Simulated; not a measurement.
# K8F7O, r2SCAN: a self-consistent calculation at fixed positions

Program: an electronic-structure code (development build), plane waves with its own PAW datasets. The cell is a crystal's, with a point defect. It was generated, and needn't be a real material.

## Input

Lengths are in Å, energies in eV and positions fractional. Keys for the starting density, mixing and convergence are left out.

```yaml
crystal:
  lattice:
    - [0.0, 5.34433774, 5.34433774]
    - [5.34433774, 0.0, 5.34433774]
    - [5.34433774, 5.34433774, 0.0]
  atoms:
    - { symbol: K, position: [0.0, 0.0, 0.0] }
    - { symbol: K, position: [0.0, 0.0, 0.5] }
    - { symbol: K, position: [0.0, 0.5, 0.0] }
    - { symbol: K, position: [0.0, 0.5, 0.5] }
    - { symbol: K, position: [0.5, 0.0, 0.0] }
    - { symbol: K, position: [0.5, 0.0, 0.5] }
    - { symbol: K, position: [0.5, 0.5, 0.0] }
    - { symbol: K, position: [0.5, 0.5, 0.5] }
    - { symbol: F, position: [0.25, 0.25, 0.25] }
    - { symbol: F, position: [0.25, 0.25, 0.75] }
    - { symbol: F, position: [0.25, 0.75, 0.25] }
    - { symbol: F, position: [0.25, 0.75, 0.75] }
    - { symbol: F, position: [0.75, 0.25, 0.25] }
    - { symbol: F, position: [0.75, 0.25, 0.75] }
    - { symbol: F, position: [0.75, 0.75, 0.25] }
    - { symbol: O, position: [0.75, 0.75, 0.75], spin: 1.0 }
kpoints:
  mp_grid: { grid: [3, 3, 3], shift: [0.0, 0.0, 0.0] }
magnetization:
  spin_polarized: true
scf:
  occupations: { method: fermi_dirac, width: 0.0559 }
hamiltonian:
  pseudopotentials: { kind: paw }
  xc: r2scan
basis:
  ecutwfc: 500
```

## Result

- Free energy: -18596.3849 eV per cell, -1162.2741 eV per atom (its zero depends on the PAW datasets)
- Energy extrapolated to zero smearing: -18596.3849 eV per cell
- Valence electrons: 127
- k-points at the start of the run: 14 (the crystal's symmetry wasn't imposed)
- Spin: collinear
- Total spin moment of the cell: about 1.0 μB

Electrons near each atom are the smooth valence density's integral over a sphere (radii in Å: K 1.40, F 0.96, O 0.95). The spheres may overlap, only waves up to 11 Å⁻¹ are summed, and the values aren't ionic charges. The spin moments are the program's own, from other spheres that don't overlap.

| Atom | Electrons | Spin moment, μB |
|---|---|---|
| K 1 | 7.87 | 0.00 |
| K 2 | 7.88 | 0.00 |
| K 3 | 7.88 | 0.00 |
| K 4 | 7.86 | 0.01 |
| K 5 | 7.86 | 0.01 |
| K 6 | 7.88 | 0.00 |
| K 7 | 7.88 | 0.00 |
| K 8 | 7.87 | 0.00 |
| F 9 | 6.72 | 0.00 |
| F 10 | 6.72 | 0.00 |
| F 11 | 6.72 | 0.00 |
| F 12 | 6.72 | 0.00 |
| F 13 | 6.72 | 0.00 |
| F 14 | 6.72 | 0.00 |
| F 15 | 6.72 | 0.00 |
| O 16 | 5.41 | 0.92 |

Long-wave Fourier components of the smooth valence density, as its integral over the cell times exp(-iG·r), in electrons:

| h k l | d, Å | Re | Im |
|---|---|---|---|
| 0 0 1 | 6.171 | 0.00 | -1.06 |
| 0 1 0 | 6.171 | 0.00 | -1.06 |
| 1 0 0 | 6.171 | 0.00 | -1.06 |
| 1 1 1 | 6.171 | 0.00 | 1.06 |
| 0 1 1 | 5.344 | 0.96 | 0.00 |
| 1 0 1 | 5.344 | 1.13 | 0.00 |
| 1 1 0 | 5.344 | 1.13 | 0.00 |
| 0 1 -1 | 3.779 | -1.21 | 0.00 |
| 1 0 -1 | 3.779 | -1.07 | 0.00 |
| 1 1 2 | 3.779 | -1.06 | 0.00 |
| 1 2 1 | 3.779 | -1.06 | 0.00 |
| 1 -1 0 | 3.779 | -1.07 | 0.00 |
| 2 1 1 | 3.779 | -1.21 | 0.00 |
| 0 1 2 | 3.223 | 0.00 | 1.00 |

This state isn't known to be the ground state.
